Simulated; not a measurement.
# Eu2S8K2P2, a composed functional: a self-consistent calculation at fixed positions

Program: an electronic-structure code (development build), plane waves with its own PAW datasets. The cell is a known structure type with other elements put in, then strained and with its atoms displaced. It was generated, and needn't be a real material.

## Input

Lengths are in Å, energies in eV and positions fractional. Keys for the starting density, mixing and convergence are left out.

```yaml
crystal:
  lattice:
    - [6.716158, -0.004043, -0.00246]
    - [-0.004105, 6.816623, -0.002915]
    - [-2.696749, -0.001991, 8.449216]
  atoms:
    - { symbol: Eu, position: [0.725601, 0.25629, 0.550921] }
    - { symbol: Eu, position: [0.270876, 0.752803, 0.446587] }
    - { symbol: S, position: [0.096689, 0.250346, 0.849929] }
    - { symbol: S, position: [0.908533, 0.75263, 0.155805] }
    - { symbol: S, position: [0.13323, 0.252932, 0.450973] }
    - { symbol: S, position: [0.861366, 0.757524, 0.548473] }
    - { symbol: S, position: [0.489242, 0.003499, 0.251135] }
    - { symbol: S, position: [0.505988, 0.49849, 0.748298] }
    - { symbol: S, position: [0.492779, 0.001412, 0.744753] }
    - { symbol: S, position: [0.492812, 0.498714, 0.258326] }
    - { symbol: K, position: [0.775388, 0.250229, 0.060352] }
    - { symbol: K, position: [0.232873, 0.751896, 0.933662] }
    - { symbol: P, position: [0.296008, 0.249268, 0.698659] }
    - { symbol: P, position: [0.699623, 0.758323, 0.307736] }
kpoints:
  mp_grid: { grid: [3, 3, 2], shift: [0.0, 0.5, 0.5] }
magnetization:
  spin_polarized: false
scf:
  occupations: { method: cold, width: 0.0783 }
hamiltonian:
  pseudopotentials: { kind: paw }
  xc: { exchange: r2scan, correlation: pbe }
basis:
  ecutwfc: 500
```

## Result

- Free energy: -29411.3661 eV per cell, -2100.8119 eV per atom (its zero depends on the PAW datasets)
- Energy extrapolated to zero smearing: -29411.3590 eV per cell
- Valence electrons: 110
- k-points at the start of the run: 9
- Spin: not polarised

Electrons near each atom are the smooth valence density's integral over a sphere (radii in Å: Eu 1.40, S 1.32, K 1.40, P 1.39). The spheres may overlap, only waves up to 11 Å⁻¹ are summed, and the values aren't ionic charges.

| Atom | Electrons |
|---|---|
| Eu 1 | 14.60 |
| Eu 2 | 14.60 |
| S 3 | 5.36 |
| S 4 | 5.33 |
| S 5 | 5.37 |
| S 6 | 5.42 |
| S 7 | 5.39 |
| S 8 | 5.38 |
| S 9 | 5.43 |
| S 10 | 5.35 |
| K 11 | 7.81 |
| K 12 | 7.81 |
| P 13 | 5.08 |
| P 14 | 5.01 |

Long-wave Fourier components of the smooth valence density, as its integral over the cell times exp(-iG·r), in electrons:

| h k l | d, Å | Re | Im |
|---|---|---|---|
| 0 0 1 | 8.448 | -21.8 | -0.06 |
| 0 1 0 | 6.817 | 0.18 | -0.23 |
| 1 0 0 | 6.397 | -9.59 | -0.77 |
| 1 0 -1 | 6.066 | 0.23 | -0.01 |
| 0 1 -1 | 5.307 | -14.3 | 0.05 |
| 0 1 1 | 5.303 | 14.9 | -0.62 |
| 1 -1 0 | 4.668 | -21.3 | -0.93 |
| 1 1 0 | 4.662 | 21.7 | -0.83 |
| 1 -1 -1 | 4.533 | 6.38 | 0.72 |
| 1 1 -1 | 4.530 | -7.78 | -0.12 |
| 1 0 1 | 4.485 | 8.59 | -0.56 |
| 0 0 2 | 4.224 | 11.8 | 1.07 |
| 1 0 -2 | 4.154 | -10.5 | 1.32 |
| 1 -1 1 | 3.749 | 5.72 | 0.93 |

This state isn't known to be the ground state.
